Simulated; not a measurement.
# Sc2Cd6, PBE: a self-consistent calculation at fixed positions

Program: an electronic-structure code (development build), plane waves with its own PAW datasets. The cell matches entry 1525206 of the Crystallography Open Database, at 0.981 times its volume per atom.

## Input

Lengths are in Å, energies in eV and positions fractional. Keys for the starting density, mixing and convergence are left out.

```yaml
crystal:
  lattice:
    - [3.144803, 5.446958, 0.0]
    - [-3.144803, 5.446958, 0.0]
    - [0.0, 0.0, 4.822031]
  atoms:
    - { symbol: Sc, position: [0.3333, 0.3334, 0.25] }
    - { symbol: Sc, position: [0.6666, 0.6667, 0.75] }
    - { symbol: Cd, position: [0.833, 0.833, 0.25] }
    - { symbol: Cd, position: [0.167, 0.666, 0.75] }
    - { symbol: Cd, position: [0.334, 0.833, 0.25] }
    - { symbol: Cd, position: [0.167, 0.167, 0.75] }
    - { symbol: Cd, position: [0.833, 0.334, 0.25] }
    - { symbol: Cd, position: [0.666, 0.167, 0.75] }
kpoints:
  mp_grid: { grid: [4, 4, 4], shift: [0.0, 0.0, 0.0] }
magnetization:
  spin_polarized: false
scf:
  occupations: { method: fermi_dirac }
  lower_state_search: "off"
hamiltonian:
  pseudopotentials: { kind: paw }
  xc: pbe
basis:
  ecutwfc: 420
```

## Result

- Free energy: -53800.1400 eV per cell, -6725.0175 eV per atom (its zero depends on the PAW datasets)
- Energy extrapolated to zero smearing: -53800.0625 eV per cell
- Valence electrons: 142
- k-points at the start of the run: 21
- Spin: not polarised

Electrons near each atom are the smooth valence density's integral over a sphere (radii in Å: Sc 1.40, Cd 1.40). The spheres may overlap, only waves up to 11 Å⁻¹ are summed, and the values aren't ionic charges.

| Atom | Electrons |
|---|---|
| Sc 1 | 9.48 |
| Sc 2 | 9.48 |
| Cd 3 | 18.84 |
| Cd 4 | 18.84 |
| Cd 5 | 18.84 |
| Cd 6 | 18.84 |
| Cd 7 | 18.84 |
| Cd 8 | 18.84 |

Long-wave Fourier components of the smooth valence density, as its integral over the cell times exp(-iG·r), in electrons:

| h k l | d, Å | Re | Im |
|---|---|---|---|
| 0 1 0 | 5.447 | 8.21 | 0.00 |
| 1 0 0 | 5.447 | 8.21 | 0.00 |
| 1 1 0 | 5.447 | 8.21 | 0.00 |
| 0 1 1 | 3.611 | 13.6 | 0.00 |
| 0 1 -1 | 3.611 | -13.6 | 0.00 |
| 1 0 1 | 3.611 | 13.6 | 0.00 |
| 1 0 -1 | 3.611 | -13.6 | 0.00 |
| 1 1 1 | 3.611 | -13.6 | 0.00 |
| 1 1 -1 | 3.611 | 13.6 | 0.00 |
| 1 -1 0 | 3.145 | -14.8 | 0.01 |
| 1 2 0 | 3.145 | -14.8 | 0.00 |
| 2 1 0 | 3.145 | -14.8 | 0.00 |
| 0 2 0 | 2.724 | -43.3 | 0.00 |
| 2 0 0 | 2.724 | -43.3 | 0.00 |

This state isn't known to be the ground state.
